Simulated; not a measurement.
# F11Zn3, PBE: a self-consistent calculation at fixed positions

Program: an electronic-structure code (development build), plane waves with its own PAW datasets. The cell is a known structure type with other elements put in, then strained and with its atoms displaced. It was generated, and needn't be a real material.

## Input

Lengths are in Å, energies in eV and positions fractional. Keys for the starting density, mixing and convergence are left out.

```yaml
crystal:
  lattice:
    - [5.691559, 3.230144, -0.013082]
    - [5.741083, -3.315354, -0.013381]
    - [2.816874, -0.021135, -4.983932]
  atoms:
    - { symbol: F, position: [0.735265, 0.232648, 0.527405] }
    - { symbol: F, position: [0.228185, 0.737514, 0.529619] }
    - { symbol: F, position: [0.38365, 0.956047, 0.267952] }
    - { symbol: F, position: [0.949982, 0.384439, 0.269636] }
    - { symbol: Zn, position: [0.711664, 0.705909, 0.024535] }
    - { symbol: F, position: [0.192978, 0.182996, 0.051088] }
    - { symbol: F, position: [0.646749, 0.197546, 0.267556] }
    - { symbol: F, position: [0.194464, 0.647326, 0.261054] }
    - { symbol: Zn, position: [0.4099, 0.410932, 0.801818] }
    - { symbol: Zn, position: [0.999787, 0.002279, 7.3e-05] }
    - { symbol: F, position: [0.389053, 0.07994, 0.512788] }
    - { symbol: F, position: [0.091432, 0.383745, 0.499781] }
    - { symbol: F, position: [0.500942, 0.510372, 0.056457] }
    - { symbol: F, position: [0.917971, 0.915451, 0.729245] }
kpoints:
  mp_grid: { grid: [4, 4, 4], shift: [0.5, 0.0, 0.0] }
magnetization:
  spin_polarized: false
scf:
  occupations: { method: cold, width: 0.1009 }
  lower_state_search: "off"
hamiltonian:
  pseudopotentials: { kind: paw }
  xc: pbe
basis:
  ecutwfc: 420
```

## Result

- Free energy: -18822.5029 eV per cell, -1344.4645 eV per atom (its zero depends on the PAW datasets)
- Energy extrapolated to zero smearing: -18822.4995 eV per cell
- Valence electrons: 113
- k-points at the start of the run: 32
- Spin: not polarised

Electrons near each atom are the smooth valence density's integral over a sphere (radii in Å: F 0.96, Zn 1.40). The spheres may overlap, only waves up to 11 Å⁻¹ are summed, and the values aren't ionic charges.

| Atom | Electrons |
|---|---|
| F 1 | 6.57 |
| F 2 | 6.57 |
| F 3 | 6.51 |
| F 4 | 6.53 |
| Zn 5 | 10.71 |
| F 6 | 6.58 |
| F 7 | 6.53 |
| F 8 | 6.53 |
| Zn 9 | 10.77 |
| Zn 10 | 10.66 |
| F 11 | 6.44 |
| F 12 | 6.44 |
| F 13 | 6.58 |
| F 14 | 6.58 |

Long-wave Fourier components of the smooth valence density, as its integral over the cell times exp(-iG·r), in electrons:

| h k l | d, Å | Re | Im |
|---|---|---|---|
| 0 1 0 | 5.499 | 1.17 | -8.90 |
| 1 0 0 | 5.434 | 0.98 | -9.28 |
| 0 0 1 | 4.977 | 6.27 | -12.5 |
| 1 1 0 | 4.970 | 11.1 | 4.80 |
| 1 1 1 | 4.944 | -12.6 | 1.52 |
| 0 1 1 | 4.325 | -2.29 | 9.87 |
| 1 0 1 | 4.293 | -1.49 | 8.55 |
| 1 -1 0 | 3.272 | 7.10 | -0.63 |
| 0 1 -1 | 3.272 | 0.84 | 8.55 |
| 1 2 1 | 3.267 | 7.31 | -7.10 |
| 1 0 -1 | 3.258 | 0.77 | 8.69 |
| 2 1 1 | 3.226 | 7.18 | -7.42 |
| 1 2 0 | 2.972 | 0.41 | -1.98 |
| 2 1 0 | 2.941 | 1.38 | -1.28 |

This state isn't known to be the ground state.
